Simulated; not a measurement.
# Mo6Si2, PBE: a self-consistent calculation at fixed positions

Program: an electronic-structure code (development build), plane waves with its own PAW datasets. The cell matches entry 1539541 of the Crystallography Open Database, at 1.047 times its volume per atom.

## Input

Lengths are in Å, energies in eV and positions fractional. Keys for the starting density, mixing and convergence are left out.

```yaml
crystal:
  lattice:
    - [4.964359, 0.0, 0.0]
    - [0.0, 4.964359, 0.0]
    - [0.0, 0.0, 4.964359]
  atoms:
    - { symbol: Mo, position: [0.25, 0.0, 0.5] }
    - { symbol: Mo, position: [0.5, 0.75, 0.0] }
    - { symbol: Mo, position: [0.75, 0.0, 0.5] }
    - { symbol: Mo, position: [0.5, 0.25, 0.0] }
    - { symbol: Mo, position: [0.0, 0.5, 0.75] }
    - { symbol: Mo, position: [0.0, 0.5, 0.25] }
    - { symbol: Si, position: [0.0, 0.0, 0.0] }
    - { symbol: Si, position: [0.5, 0.5, 0.5] }
kpoints:
  mp_grid: { grid: [4, 4, 4], shift: [0.5, 0.5, 0.5] }
magnetization:
  spin_polarized: true
  magnetic_field: 18.77
scf:
  occupations: { method: fermi_dirac, width: 0.1395 }
hamiltonian:
  pseudopotentials: { kind: paw }
  xc: pbe
basis:
  ecutwfc: 420
```

## Result

- Free energy: -31010.4093 eV per cell, -3876.3012 eV per atom (its zero depends on the PAW datasets)
- Energy extrapolated to zero smearing: -31010.2926 eV per cell
- Valence electrons: 92
- k-points at the start of the run: 4
- Spin: collinear, with every site's spin moment under 0.01 μB

Electrons near each atom are the smooth valence density's integral over a sphere (radii in Å: Mo 1.40, Si 1.40). The spheres may overlap, only waves up to 11 Å⁻¹ are summed, and the values aren't ionic charges.

| Atom | Electrons |
|---|---|
| Mo 1 | 12.88 |
| Mo 2 | 12.88 |
| Mo 3 | 12.88 |
| Mo 4 | 12.88 |
| Mo 5 | 12.88 |
| Mo 6 | 12.88 |
| Si 7 | 3.63 |
| Si 8 | 3.63 |

Long-wave Fourier components of the smooth valence density, as its integral over the cell times exp(-iG·r), in electrons:

| h k l | d, Å | Re | Im |
|---|---|---|---|
| 0 1 1 | 3.510 | -14.8 | 0.00 |
| 0 1 -1 | 3.510 | -14.8 | 0.00 |
| 1 0 1 | 3.510 | -14.8 | 0.00 |
| 1 0 -1 | 3.510 | -14.8 | 0.00 |
| 1 1 0 | 3.510 | -14.8 | 0.00 |
| 1 -1 0 | 3.510 | -14.8 | 0.00 |
| 0 0 2 | 2.482 | 13.3 | 0.00 |
| 0 2 0 | 2.482 | 13.3 | 0.00 |
| 2 0 0 | 2.482 | 13.3 | 0.00 |
| 0 1 2 | 2.220 | 20.6 | 0.00 |
| 0 1 -2 | 2.220 | 20.6 | 0.00 |
| 0 2 1 | 2.220 | -20.6 | 0.00 |
| 0 2 -1 | 2.220 | -20.6 | 0.00 |
| 1 0 2 | 2.220 | -20.6 | 0.00 |

This state isn't known to be the ground state.
